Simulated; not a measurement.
# Hg2I2, PBE: a self-consistent calculation at fixed positions

Program: an electronic-structure code (development build), plane waves with its own PAW datasets. The cell matches entry 1011075 of the Crystallography Open Database, at 0.999 times its volume per atom.

## Input

Lengths are in Å, energies in eV and positions fractional. Keys for the starting density, mixing and convergence are left out.

```yaml
crystal:
  lattice:
    - [0.0, 4.917787, 0.0]
    - [4.917787, 0.0, 0.0]
    - [2.458893, 2.458893, -5.817382]
  atoms:
    - { symbol: Hg, position: [0.117, 0.117, 0.766] }
    - { symbol: Hg, position: [0.883, 0.883, 0.234] }
    - { symbol: I, position: [0.353, 0.353, 0.294] }
    - { symbol: I, position: [0.647, 0.647, 0.706] }
kpoints:
  mp_grid: { grid: [4, 4, 3], shift: [0.5, 0.5, 0.5] }
magnetization:
  spin_polarized: false
scf:
  occupations: { method: fermi_dirac }
  lower_state_search: "off"
hamiltonian:
  pseudopotentials: { kind: paw }
  xc: pbe
basis:
  ecutwfc: 420
```

## Result

- Free energy: -42653.6743 eV per cell, -10663.4186 eV per atom (its zero depends on the PAW datasets)
- Energy extrapolated to zero smearing: -42653.6742 eV per cell
- Valence electrons: 74
- k-points at the start of the run: 16
- Spin: not polarised

Electrons near each atom are the smooth valence density's integral over a sphere (radii in Å: Hg 1.40, I 1.40). The spheres may overlap, only waves up to 11 Å⁻¹ are summed, and the values aren't ionic charges.

| Atom | Electrons |
|---|---|
| Hg 1 | 18.51 |
| Hg 2 | 18.51 |
| I 3 | 15.08 |
| I 4 | 15.08 |

Long-wave Fourier components of the smooth valence density, as its integral over the cell times exp(-iG·r), in electrons:

| h k l | d, Å | Re | Im |
|---|---|---|---|
| 0 0 1 | 5.817 | -4.42 | 0.00 |
| 0 1 1 | 4.530 | 7.80 | 0.00 |
| 1 0 1 | 4.530 | 7.80 | 0.00 |
| 0 1 0 | 4.530 | 7.80 | 0.00 |
| 1 0 0 | 4.530 | 7.80 | 0.00 |
| 1 1 1 | 3.477 | 50.5 | 0.00 |
| 1 -1 0 | 3.477 | 50.5 | 0.00 |
| 0 1 2 | 3.045 | 4.23 | 0.00 |
| 1 0 2 | 3.045 | 4.23 | 0.00 |
| 0 1 -1 | 3.045 | 4.23 | 0.00 |
| 1 0 -1 | 3.045 | 4.23 | 0.00 |
| 1 1 0 | 2.985 | -2.96 | 0.00 |
| 1 1 2 | 2.985 | -2.96 | 0.00 |
| 1 -1 1 | 2.985 | -2.96 | 0.00 |

This state isn't known to be the ground state.
